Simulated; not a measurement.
# Ca2C4S8, r2SCAN: a self-consistent calculation at fixed positions

Program: an electronic-structure code (development build), plane waves with its own PAW datasets. The cell is a known structure type with other elements put in, at an estimated volume. It was generated, and needn't be a real material.

## Input

Lengths are in Å, energies in eV and positions fractional. Keys for the starting density, mixing and convergence are left out.

```yaml
crystal:
  lattice:
    - [0.0, 4.911273, 4.911273]
    - [4.911273, 0.0, 4.911273]
    - [4.911273, 4.911273, 0.0]
  atoms:
    - { symbol: Ca, position: [0.0, 0.0, 0.0] }
    - { symbol: Ca, position: [0.25, 0.25, 0.25] }
    - { symbol: C, position: [0.625, 0.625, 0.625] }
    - { symbol: C, position: [0.125, 0.625, 0.625] }
    - { symbol: C, position: [0.625, 0.625, 0.125] }
    - { symbol: C, position: [0.625, 0.125, 0.625] }
    - { symbol: S, position: [0.393, 0.393, 0.393] }
    - { symbol: S, position: [0.429, 0.857, 0.857] }
    - { symbol: S, position: [0.393, 0.393, 0.821] }
    - { symbol: S, position: [0.857, 0.429, 0.857] }
    - { symbol: S, position: [0.821, 0.393, 0.393] }
    - { symbol: S, position: [0.857, 0.857, 0.857] }
    - { symbol: S, position: [0.393, 0.821, 0.393] }
    - { symbol: S, position: [0.857, 0.857, 0.429] }
kpoints:
  mp_grid: { grid: [3, 3, 3], shift: [0.0, 0.0, 0.0] }
magnetization:
  spin_polarized: false
scf:
  occupations: { method: fermi_dirac, width: 0.016 }
  lower_state_search: "off"
hamiltonian:
  pseudopotentials: { kind: paw }
  xc: r2scan
basis:
  ecutwfc: 500
```

## Result

- Free energy: -11878.8958 eV per cell, -848.4926 eV per atom (its zero depends on the PAW datasets)
- Energy extrapolated to zero smearing: -11878.8915 eV per cell
- Valence electrons: 84
- k-points at the start of the run: 4
- Spin: not polarised

Electrons near each atom are the smooth valence density's integral over a sphere (radii in Å: Ca 1.40, C 1.06, S 1.32). The spheres may overlap, only waves up to 11 Å⁻¹ are summed, and the values aren't ionic charges.

| Atom | Electrons |
|---|---|
| Ca 1 | 8.94 |
| Ca 2 | 8.94 |
| C 3 | 3.18 |
| C 4 | 3.18 |
| C 5 | 3.18 |
| C 6 | 3.18 |
| S 7 | 5.28 |
| S 8 | 5.28 |
| S 9 | 5.28 |
| S 10 | 5.28 |
| S 11 | 5.28 |
| S 12 | 5.28 |
| S 13 | 5.28 |
| S 14 | 5.28 |

Long-wave Fourier components of the smooth valence density, as its integral over the cell times exp(-iG·r), in electrons:

| h k l | d, Å | Re | Im |
|---|---|---|---|
| 0 0 1 | 5.671 | -1.02 | 1.02 |
| 0 1 0 | 5.671 | -1.02 | 1.02 |
| 1 0 0 | 5.671 | -1.02 | 1.02 |
| 1 1 1 | 5.671 | -1.02 | -1.02 |
| 1 2 1 | 3.473 | 13.9 | 0.00 |
| 2 1 1 | 3.473 | 13.9 | 0.00 |
| 0 1 -1 | 3.473 | 13.9 | 0.00 |
| 1 0 -1 | 3.473 | 13.9 | 0.00 |
| 1 1 2 | 3.473 | 13.9 | 0.00 |
| 1 -1 0 | 3.473 | 13.9 | 0.00 |
| 0 1 2 | 2.962 | 7.82 | 7.82 |
| 0 2 1 | 2.962 | 7.82 | 7.82 |
| 1 0 2 | 2.962 | 7.82 | 7.82 |
| 1 1 -1 | 2.962 | 7.82 | -7.82 |

This state isn't known to be the ground state.
